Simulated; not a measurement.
# Si2Os2Ho, PBE: a self-consistent calculation at fixed positions

Program: an electronic-structure code (development build), plane waves with its own PAW datasets. The cell matches entry 1538240 of the Crystallography Open Database, at 1.038 times its volume per atom.

## Input

Lengths are in Å, energies in eV and positions fractional. Keys for the starting density, mixing and convergence are left out.

```yaml
crystal:
  lattice:
    - [0.0, 4.176964, 0.0]
    - [4.176964, 0.0, 0.0]
    - [2.088482, 2.088482, -4.894726]
  atoms:
    - { symbol: Si, position: [0.381, 0.381, 0.238] }
    - { symbol: Si, position: [0.619, 0.619, 0.762] }
    - { symbol: Os, position: [0.75, 0.25, 0.5] }
    - { symbol: Os, position: [0.25, 0.75, 0.5] }
    - { symbol: Ho, position: [0.0, 0.0, 0.0] }
kpoints:
  mp_grid: { grid: [5, 5, 4], shift: [0.5, 0.5, 0.0] }
magnetization:
  spin_polarized: false
scf:
  occupations: { method: fermi_dirac }
  lower_state_search: "off"
hamiltonian:
  pseudopotentials: { kind: paw }
  xc: pbe
basis:
  ecutwfc: 420
```

## Result

- Free energy: -35360.7771 eV per cell, -7072.1554 eV per atom (its zero depends on the PAW datasets)
- Energy extrapolated to zero smearing: -35360.3994 eV per cell
- Valence electrons: 61
- k-points at the start of the run: 33
- Spin: not polarised

Electrons near each atom are the smooth valence density's integral over a sphere (radii in Å: Si 1.40, Os 1.40, Ho 1.40). The spheres may overlap, only waves up to 11 Å⁻¹ are summed, and the values aren't ionic charges.

| Atom | Electrons |
|---|---|
| Si 1 | 3.99 |
| Si 2 | 3.99 |
| Os 3 | 14.99 |
| Os 4 | 14.99 |
| Ho 5 | 18.94 |

Long-wave Fourier components of the smooth valence density, as its integral over the cell times exp(-iG·r), in electrons:

| h k l | d, Å | Re | Im |
|---|---|---|---|
| 0 0 1 | 4.895 | -7.94 | 0.00 |
| 0 1 0 | 3.842 | 13.0 | 0.00 |
| 0 1 1 | 3.842 | 13.0 | 0.00 |
| 1 0 0 | 3.842 | 13.0 | 0.00 |
| 1 0 1 | 3.842 | 13.0 | 0.00 |
| 1 1 1 | 2.954 | -2.38 | 0.00 |
| 1 -1 0 | 2.954 | -2.38 | 0.00 |
| 0 1 2 | 2.571 | 12.9 | 0.00 |
| 0 1 -1 | 2.571 | 12.9 | 0.00 |
| 1 0 2 | 2.571 | 12.9 | 0.00 |
| 1 0 -1 | 2.571 | 12.9 | 0.00 |
| 1 1 0 | 2.529 | 26.8 | 0.00 |
| 1 1 2 | 2.529 | 26.8 | 0.00 |
| 1 -1 1 | 2.529 | 26.8 | 0.00 |

This state isn't known to be the ground state.
